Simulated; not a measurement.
# K2Zn6, HSE06: a self-consistent calculation at fixed positions

Program: an electronic-structure code (development build), plane waves with its own PAW datasets. The cell is a known structure type with other elements put in, at an estimated volume. It was generated, and needn't be a real material.

## Input

Lengths are in Å, energies in eV and positions fractional. Keys for the starting density, mixing and convergence are left out.

```yaml
crystal:
  lattice:
    - [5.101621, 0.0, 0.0]
    - [0.0, 5.101621, 0.0]
    - [0.0, 0.0, 5.101621]
  atoms:
    - { symbol: K, position: [0.0, 0.0, 0.0] }
    - { symbol: K, position: [0.5, 0.5, 0.5] }
    - { symbol: Zn, position: [0.25, 0.0, 0.5] }
    - { symbol: Zn, position: [0.5, 0.75, 0.0] }
    - { symbol: Zn, position: [0.75, 0.0, 0.5] }
    - { symbol: Zn, position: [0.5, 0.25, 0.0] }
    - { symbol: Zn, position: [0.0, 0.5, 0.75] }
    - { symbol: Zn, position: [0.0, 0.5, 0.25] }
kpoints:
  mp_grid: { grid: [2, 2, 2], shift: [0, 0, 0] }
magnetization:
  spin_polarized: false
scf:
  occupations: { method: fermi_dirac, width: 0.0695 }
hamiltonian:
  pseudopotentials: { kind: paw }
  xc: hse06
basis:
  ecutwfc: 420
```

## Result

The hybrid ran on the mesh above. Its free energy and density were then corrected to a 4×4×4 mesh, by adding the change that a PBE run showed between the two meshes.

- Free energy: -22985.3983 eV per cell, -2873.1748 eV per atom (its zero depends on the PAW datasets)
- Valence electrons: 90
- k-points at the start of the run: 4
- Spin: not polarised

Electrons near each atom are the smooth valence density's integral over a sphere (radii in Å: K 1.40, Zn 1.40). The spheres may overlap, only waves up to 11 Å⁻¹ are summed, and the values aren't ionic charges.

| Atom | Electrons |
|---|---|
| K 1 | 8.10 |
| K 2 | 8.10 |
| Zn 3 | 11.30 |
| Zn 4 | 11.30 |
| Zn 5 | 11.30 |
| Zn 6 | 11.30 |
| Zn 7 | 11.30 |
| Zn 8 | 11.30 |

Long-wave Fourier components of the smooth valence density, as its integral over the cell times exp(-iG·r), in electrons:

| h k l | d, Å | Re | Im |
|---|---|---|---|
| 0 1 1 | 3.607 | -6.91 | 0.00 |
| 0 1 -1 | 3.607 | -6.91 | 0.00 |
| 1 0 1 | 3.607 | -6.91 | 0.00 |
| 1 0 -1 | 3.607 | -6.91 | 0.00 |
| 1 1 0 | 3.607 | -6.91 | 0.00 |
| 1 -1 0 | 3.607 | -6.91 | 0.00 |
| 0 0 2 | 2.551 | 23.9 | 0.00 |
| 0 2 0 | 2.551 | 23.9 | 0.00 |
| 2 0 0 | 2.551 | 23.9 | 0.00 |
| 0 1 2 | 2.281 | 28.2 | 0.00 |
| 0 1 -2 | 2.281 | 28.2 | 0.00 |
| 0 2 1 | 2.281 | -28.2 | 0.00 |
| 0 2 -1 | 2.281 | -28.2 | 0.00 |
| 1 0 2 | 2.281 | -28.2 | 0.00 |

This state isn't known to be the ground state.
